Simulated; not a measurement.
# Re3SiO, PBE: a self-consistent calculation at fixed positions

Program: an electronic-structure code (development build), plane waves with its own PAW datasets. The cell is a known structure type with other elements put in, then strained and with its atoms displaced. It was generated, and needn't be a real material.

## Input

Lengths are in Å, energies in eV and positions fractional. Keys for the starting density, mixing and convergence are left out.

```yaml
crystal:
  lattice:
    - [4.058442, -0.063019, 0.028319]
    - [-0.063019, 4.064726, 0.038973]
    - [0.028319, 0.038973, 4.055388]
  atoms:
    - { symbol: Re, position: [0.484288, 0.980164, 0.002961] }
    - { symbol: Re, position: [0.026462, 0.510025, 0.984417] }
    - { symbol: Re, position: [0.032817, 0.009454, 0.503645] }
    - { symbol: Si, position: [0.502471, 0.539195, 0.463185] }
    - { symbol: O, position: [0.024568, 0.014776, 0.024721] }
kpoints:
  mp_grid: { grid: [5, 5, 5], shift: [0.5, 0.0, 0.0] }
magnetization:
  spin_polarized: false
scf:
  occupations: { method: fermi_dirac }
  lower_state_search: "off"
hamiltonian:
  pseudopotentials: { kind: paw }
  xc: pbe
basis:
  ecutwfc: 420
```

## Result

- Free energy: -33801.5628 eV per cell, -6760.3126 eV per atom (its zero depends on the PAW datasets)
- Energy extrapolated to zero smearing: -33801.4745 eV per cell
- Valence electrons: 55
- k-points at the start of the run: 63
- Spin: not polarised

Electrons near each atom are the smooth valence density's integral over a sphere (radii in Å: Re 1.40, Si 1.40, O 0.95). The spheres may overlap, only waves up to 11 Å⁻¹ are summed, and the values aren't ionic charges.

| Atom | Electrons |
|---|---|
| Re 1 | 14.13 |
| Re 2 | 13.96 |
| Re 3 | 14.01 |
| Si 4 | 3.40 |
| O 5 | 6.09 |

Long-wave Fourier components of the smooth valence density, as its integral over the cell times exp(-iG·r), in electrons:

| h k l | d, Å | Re | Im |
|---|---|---|---|
| 0 1 0 | 4.063 | 13.4 | 1.43 |
| 1 0 0 | 4.057 | 13.0 | -5.75 |
| 0 0 1 | 4.054 | 13.3 | -0.14 |
| 1 -1 0 | 2.917 | -3.08 | -0.18 |
| 0 1 1 | 2.898 | -3.12 | 0.19 |
| 1 0 1 | 2.889 | -2.99 | -0.45 |
| 1 0 -1 | 2.847 | -3.05 | -1.79 |
| 0 1 -1 | 2.842 | -3.02 | 2.52 |
| 1 1 0 | 2.827 | -2.94 | -3.28 |
| 1 -1 -1 | 2.372 | -14.8 | 2.36 |
| 1 -1 1 | 2.364 | -14.8 | 0.36 |
| 1 1 1 | 2.345 | -14.5 | -0.18 |
| 1 1 -1 | 2.294 | -13.3 | 1.64 |
| 0 2 0 | 2.031 | 16.8 | -0.60 |

This state isn't known to be the ground state.
